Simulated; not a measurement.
# TiSbNi, PBEsol: a self-consistent calculation at fixed positions

Program: an electronic-structure code (development build), plane waves with its own PAW datasets. The cell matches entry 1538125 of the Crystallography Open Database, at 0.984 times its volume per atom.

## Input

Lengths are in Å, energies in eV and positions fractional. Keys for the starting density, mixing and convergence are left out.

```yaml
crystal:
  lattice:
    - [0.0, 2.919926, 2.919926]
    - [2.919926, 0.0, 2.919926]
    - [2.919926, 2.919926, 0.0]
  atoms:
    - { symbol: Ti, position: [0.25, 0.25, 0.25] }
    - { symbol: Sb, position: [0.5, 0.5, 0.5] }
    - { symbol: Ni, position: [0.0, 0.0, 0.0] }
kpoints:
  mp_grid: { grid: [5, 5, 5], shift: [0.0, 0.0, 0.0] }
magnetization:
  spin_polarized: false
scf:
  occupations: { method: fermi_dirac }
  lower_state_search: "off"
hamiltonian:
  pseudopotentials: { kind: paw }
  xc: pbesol
basis:
  ecutwfc: 420
```

## Result

- Free energy: -14686.7593 eV per cell, -4895.5864 eV per atom (its zero depends on the PAW datasets)
- Energy extrapolated to zero smearing: -14686.7311 eV per cell
- Valence electrons: 45
- k-points at the start of the run: 10
- Spin: not polarised

Electrons near each atom are the smooth valence density's integral over a sphere (radii in Å: Ti 1.40, Sb 1.40, Ni 1.38). The spheres may overlap, only waves up to 11 Å⁻¹ are summed, and the values aren't ionic charges.

| Atom | Electrons |
|---|---|
| Ti 1 | 11.56 |
| Sb 2 | 13.56 |
| Ni 3 | 17.75 |

Long-wave Fourier components of the smooth valence density, as its integral over the cell times exp(-iG·r), in electrons:

| h k l | d, Å | Re | Im |
|---|---|---|---|
| 0 0 1 | 3.372 | 4.61 | -7.97 |
| 0 1 0 | 3.372 | 4.61 | -7.97 |
| 1 0 0 | 3.372 | 4.61 | -7.97 |
| 1 1 1 | 3.372 | 4.61 | 7.97 |
| 0 1 1 | 2.920 | 14.9 | 0.00 |
| 1 0 1 | 2.920 | 14.9 | 0.00 |
| 1 1 0 | 2.920 | 14.9 | 0.00 |
| 0 1 -1 | 2.065 | 21.8 | 0.00 |
| 1 0 -1 | 2.065 | 21.8 | 0.00 |
| 1 1 2 | 2.065 | 21.8 | 0.00 |
| 1 2 1 | 2.065 | 21.8 | 0.00 |
| 1 -1 0 | 2.065 | 21.8 | 0.00 |
| 2 1 1 | 2.065 | 21.8 | 0.00 |
| 0 1 2 | 1.761 | 4.38 | 3.97 |

This state isn't known to be the ground state.
